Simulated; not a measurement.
# ScIrN2Pd4, r2SCAN: a self-consistent calculation at fixed positions

Program: an electronic-structure code (development build), plane waves with its own PAW datasets. The cell is a stack of two films. It was generated, and needn't be a real material.

## Input

Lengths are in Å, energies in eV and positions fractional. Keys for the starting density, mixing and convergence are left out.

```yaml
crystal:
  lattice:
    - [3.138381, -0.005592, 0.045959]
    - [-0.008388, 4.605433, -0.004792]
    - [0.117807, -0.008189, 7.738429]
  atoms:
    - { symbol: Sc, position: [0.684796, 0.767415, 0.16634] }
    - { symbol: Ir, position: [0.160679, 0.293049, 0.144197] }
    - { symbol: "N", position: [0.877048, 0.174779, 0.601136] }
    - { symbol: "N", position: [0.364041, 0.648706, 0.894647] }
    - { symbol: Pd, position: [0.857665, 0.939262, 0.808778] }
    - { symbol: Pd, position: [0.377783, 0.424558, 0.700151] }
    - { symbol: Pd, position: [0.879029, 0.416605, 0.405702] }
    - { symbol: Pd, position: [0.363608, 0.905624, 0.535554] }
kpoints:
  mp_grid: { grid: [6, 4, 3], shift: [0.5, 0.0, 0.0] }
magnetization:
  spin_polarized: false
scf:
  occupations: { method: fermi_dirac, width: 0.1014 }
  lower_state_search: "off"
hamiltonian:
  pseudopotentials: { kind: paw }
  xc: r2scan
basis:
  ecutwfc: 500
```

## Result

- Free energy: -42796.9795 eV per cell, -5349.6224 eV per atom (its zero depends on the PAW datasets)
- Energy extrapolated to zero smearing: -42796.8874 eV per cell
- Valence electrons: 110
- k-points at the start of the run: 36
- Spin: not polarised

Electrons near each atom are the smooth valence density's integral over a sphere (radii in Å: Sc 1.40, Ir 1.40, N 1.02, Pd 1.40). The spheres may overlap, only waves up to 11 Å⁻¹ are summed, and the values aren't ionic charges.

| Atom | Electrons |
|---|---|
| Sc 1 | 9.68 |
| Ir 2 | 16.07 |
| N 3 | 5.17 |
| N 4 | 4.84 |
| Pd 5 | 17.65 |
| Pd 6 | 17.96 |
| Pd 7 | 17.95 |
| Pd 8 | 17.63 |

Long-wave Fourier components of the smooth valence density, as its integral over the cell times exp(-iG·r), in electrons:

| h k l | d, Å | Re | Im |
|---|---|---|---|
| 0 0 1 | 7.736 | -14.8 | 10.7 |
| 0 1 0 | 4.605 | -3.31 | -5.32 |
| 0 1 -1 | 3.961 | 9.40 | -7.38 |
| 0 1 1 | 3.954 | -4.88 | 14.7 |
| 0 0 2 | 3.868 | -8.26 | -10.3 |
| 1 0 0 | 3.137 | 2.82 | -2.78 |
| 0 1 -2 | 2.965 | 12.5 | 5.35 |
| 0 1 2 | 2.959 | -1.47 | 2.32 |
| 1 0 1 | 2.938 | 8.07 | -7.66 |
| 1 0 -1 | 2.877 | -0.17 | 10.8 |
| 1 -1 0 | 2.597 | 7.81 | 17.5 |
| 1 1 0 | 2.589 | -5.49 | -5.77 |
| 0 0 3 | 2.579 | -20.1 | -12.2 |
| 1 -1 1 | 2.482 | 18.9 | 21.1 |

This state isn't known to be the ground state.
